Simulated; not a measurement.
# CaF5IPt, r2SCAN: a self-consistent calculation at fixed positions

Program: an electronic-structure code (development build), plane waves with its own PAW datasets. The cell is a crystal's, with a point defect. It was generated, and needn't be a real material.

## Input

Lengths are in Å, energies in eV and positions fractional. Keys for the starting density, mixing and convergence are left out.

```yaml
crystal:
  lattice:
    - [2.809386, 5.043881, 0.148502]
    - [-2.971728, 5.137609, -0.022134]
    - [-2.757718, 1.812141, 5.286448]
  atoms:
    - { symbol: Ca, position: [0.49979, 0.980244, 0.513612] }
    - { symbol: F, position: [0.221481, 0.841254, 0.786214] }
    - { symbol: I, position: [0.899435, 0.467278, 0.792595] }
    - { symbol: F, position: [0.634588, 0.112105, 0.810377] }
    - { symbol: F, position: [0.722841, 0.151215, 0.198022] }
    - { symbol: F, position: [0.100749, 0.535286, 0.208938] }
    - { symbol: F, position: [0.347334, 0.939439, 0.188137] }
    - { symbol: Pt, position: [0.002999, 0.991357, 0.004518] }
kpoints:
  mp_grid: { grid: [4, 4, 4], shift: [0.5, 0.0, 0.5] }
magnetization:
  spin_polarized: false
scf:
  occupations: { method: fermi_dirac }
  lower_state_search: "off"
hamiltonian:
  pseudopotentials: { kind: paw }
  xc: r2scan
total_charge: -2
basis:
  ecutwfc: 500
```

## Result

- Free energy: -25923.2819 eV per cell, -3240.4102 eV per atom (its zero depends on the PAW datasets)
- Energy extrapolated to zero smearing: -25923.1745 eV per cell
- Valence electrons: 82
- k-points at the start of the run: 32
- Spin: not polarised

Electrons near each atom are the smooth valence density's integral over a sphere (radii in Å: Ca 1.40, F 0.96, I 1.40, Pt 1.40). The spheres may overlap, only waves up to 11 Å⁻¹ are summed, and the values aren't ionic charges.

| Atom | Electrons |
|---|---|
| Ca 1 | 8.69 |
| F 2 | 6.77 |
| I 3 | 15.76 |
| F 4 | 6.74 |
| F 5 | 6.76 |
| F 6 | 6.74 |
| F 7 | 6.75 |
| Pt 8 | 17.52 |

Long-wave Fourier components of the smooth valence density, as its integral over the cell times exp(-iG·r), in electrons:

| h k l | d, Å | Re | Im |
|---|---|---|---|
| 0 0 1 | 5.342 | 21.2 | 7.77 |
| 1 0 0 | 4.817 | 15.1 | 3.56 |
| 1 1 0 | 4.812 | 2.44 | -3.42 |
| 0 1 1 | 4.799 | 7.91 | -9.36 |
| 0 1 0 | 4.378 | 19.8 | -1.17 |
| 1 1 1 | 4.348 | 28.7 | -1.70 |
| 1 0 -1 | 4.095 | 29.4 | -4.42 |
| 1 0 1 | 3.217 | 11.0 | 5.39 |
| 1 1 -1 | 3.108 | 8.72 | 2.48 |
| 0 1 2 | 3.090 | 19.1 | -2.81 |
| 1 2 1 | 2.967 | -3.32 | 6.60 |
| 1 -1 -1 | 2.885 | -2.19 | 1.71 |
| 2 1 0 | 2.882 | 1.39 | -5.42 |
| 0 1 -1 | 2.763 | 6.54 | 3.34 |

This state isn't known to be the ground state.
